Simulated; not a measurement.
# AuF5Mn, PBEsol with spin-orbit coupling: a self-consistent calculation at fixed positions

Program: an electronic-structure code (development build), plane waves with its own PAW datasets. The cell is a known structure type with other elements put in, then strained and with its atoms displaced. It was generated, and needn't be a real material.

## Input

Lengths are in Å, energies in eV and positions fractional. Keys for the starting density, mixing and convergence are left out.

```yaml
crystal:
  lattice:
    - [5.380555, -0.116524, 0.078814]
    - [-0.073551, 4.786349, 0.118246]
    - [-0.476139, -0.979763, 3.426735]
  atoms:
    - { symbol: Au, position: [0.011119, 0.98397, 0.924225] }
    - { symbol: F, position: [0.132678, 0.271615, 0.793159] }
    - { symbol: F, position: [0.855094, 0.740694, 0.156258] }
    - { symbol: F, position: [0.5042, 0.515799, 0.496577] }
    - { symbol: F, position: [0.6735, 0.127549, 0.89864] }
    - { symbol: F, position: [0.322128, 0.857658, 0.113361] }
    - { symbol: Mn, position: [0.502692, 0.512416, 0.969964], spin: 4.5, spin_axis: [0.99966, -0.02165, 0.01464] }
kpoints:
  mp_grid: { grid: [4, 4, 5], shift: [0.0, 0.0, 0.5] }
magnetization:
  noncollinear: true
  spin_orbit: true
scf:
  occupations: { method: fermi_dirac, width: 0.0201 }
hamiltonian:
  pseudopotentials: { kind: paw_fr }
  xc: pbesol
basis:
  ecutwfc: 420
```

## Result

- Free energy: -20909.9772 eV per cell, -2987.1396 eV per atom (its zero depends on the PAW datasets)
- Energy extrapolated to zero smearing: -20909.9754 eV per cell
- Valence electrons: 69
- k-points at the start of the run: 80
- Spin: spinor wavefunctions
- Total spin moment of the cell: about (3.9, 2.0, 1.2) μB

Electrons near each atom are the smooth valence density's integral over a sphere (radii in Å: Au 1.40, F 0.96, Mn 1.40). The spheres may overlap, only waves up to 11 Å⁻¹ are summed, and the values aren't ionic charges. The spin moments are the program's own, under a smooth weight round each atom that overlaps its neighbours', so an atom can show some of a neighbour's spin and they needn't add up to the total.

| Atom | Electrons | Spin moment (x, y, z), μB |
|---|---|---|
| Au 1 | 19.14 | 0.04, 0.04, 0.01 |
| F 2 | 6.94 | 0.10, 0.06, 0.03 |
| F 3 | 6.81 | 0.14, 0.07, 0.04 |
| F 4 | 6.85 | 0.66, 0.33, 0.21 |
| F 5 | 6.72 | 0.14, 0.08, 0.04 |
| F 6 | 6.77 | 0.21, 0.12, 0.07 |
| Mn 7 | 15.28 | 3.34, 1.68, 1.07 |

Long-wave Fourier components of the smooth valence density, as its integral over the cell times exp(-iG·r), in electrons:

| h k l | d, Å | Re | Im |
|---|---|---|---|
| 1 0 0 | 5.336 | -1.06 | -0.44 |
| 0 1 0 | 4.630 | 3.49 | 3.55 |
| 1 -1 0 | 3.619 | 26.9 | -0.13 |
| 0 0 1 | 3.457 | 30.2 | 8.22 |
| 1 1 0 | 3.387 | 24.0 | -1.07 |
| 0 1 -1 | 3.182 | -3.20 | -0.20 |
| 1 0 -1 | 3.083 | 2.96 | -3.52 |
| 1 1 -1 | 2.821 | 14.4 | -4.44 |
| 1 0 1 | 2.748 | 5.70 | 4.66 |
| 2 0 0 | 2.668 | 17.2 | -2.37 |
| 1 -1 1 | 2.653 | 1.31 | 4.83 |
| 0 1 1 | 2.485 | 21.4 | 4.82 |
| 2 -1 0 | 2.382 | 6.68 | -1.81 |
| 1 -1 -1 | 2.370 | 14.3 | -7.47 |

This state isn't known to be the ground state.
